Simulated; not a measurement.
# Tl4S4, r2SCAN: a self-consistent calculation at fixed positions

Program: an electronic-structure code (development build), plane waves with its own PAW datasets. The cell is a known structure type with other elements put in, then strained and with its atoms displaced. It was generated, and needn't be a real material.

## Input

Lengths are in Å, energies in eV and positions fractional. Keys for the starting density, mixing and convergence are left out.

```yaml
crystal:
  lattice:
    - [-3.793939, 3.735563, 3.297085]
    - [3.784327, -3.771295, 3.327137]
    - [3.802076, 3.779433, -3.338195]
  atoms:
    - { symbol: Tl, position: [0.259256, 0.241602, 0.009891] }
    - { symbol: Tl, position: [0.740379, 0.744765, 0.992964] }
    - { symbol: Tl, position: [0.785881, 0.278736, 0.528815] }
    - { symbol: Tl, position: [0.224977, 0.762593, 0.481309] }
    - { symbol: S, position: [0.690231, 0.179337, 0.868067] }
    - { symbol: S, position: [0.157461, 0.322501, 0.467998] }
    - { symbol: S, position: [0.335737, 0.805311, 0.187861] }
    - { symbol: S, position: [0.766106, 0.640472, 0.464922] }
kpoints:
  mp_grid: { grid: [4, 4, 4], shift: [0.0, 0.0, 0.0] }
magnetization:
  spin_polarized: false
scf:
  occupations: { method: cold, width: 0.0148 }
  lower_state_search: "off"
hamiltonian:
  pseudopotentials: { kind: paw }
  xc: r2scan
basis:
  ecutwfc: 500
```

## Result

- Free energy: -49458.8393 eV per cell, -6182.3549 eV per atom (its zero depends on the PAW datasets)
- Energy extrapolated to zero smearing: -49458.8393 eV per cell
- Valence electrons: 76
- k-points at the start of the run: 36
- Spin: not polarised

Electrons near each atom are the smooth valence density's integral over a sphere (radii in Å: Tl 1.40, S 1.32). The spheres may overlap, only waves up to 11 Å⁻¹ are summed, and the values aren't ionic charges.

| Atom | Electrons |
|---|---|
| Tl 1 | 11.21 |
| Tl 2 | 11.19 |
| Tl 3 | 11.43 |
| Tl 4 | 11.51 |
| S 5 | 5.26 |
| S 6 | 5.37 |
| S 7 | 5.49 |
| S 8 | 5.31 |

Long-wave Fourier components of the smooth valence density, as its integral over the cell times exp(-iG·r), in electrons:

| h k l | d, Å | Re | Im |
|---|---|---|---|
| 0 0 1 | 5.345 | -3.88 | -2.33 |
| 1 -1 0 | 5.333 | -3.26 | -0.89 |
| 1 0 -1 | 4.997 | 0.64 | 0.37 |
| 0 1 -1 | 4.996 | -0.96 | -1.37 |
| 0 1 0 | 4.982 | -2.15 | -0.30 |
| 1 0 0 | 4.942 | 1.58 | 0.92 |
| 1 -1 -1 | 3.793 | 25.3 | 1.65 |
| 1 -1 1 | 3.757 | 25.4 | -0.21 |
| 1 1 -1 | 3.312 | -18.0 | 2.94 |
| 1 0 -2 | 3.026 | 6.26 | 1.04 |
| 0 1 -2 | 3.017 | -2.62 | -1.40 |
| 1 -2 0 | 3.016 | -7.14 | -0.06 |
| 2 -1 -1 | 3.010 | -6.13 | -0.36 |
| 1 -2 1 | 3.010 | 13.3 | 0.50 |

This state isn't known to be the ground state.
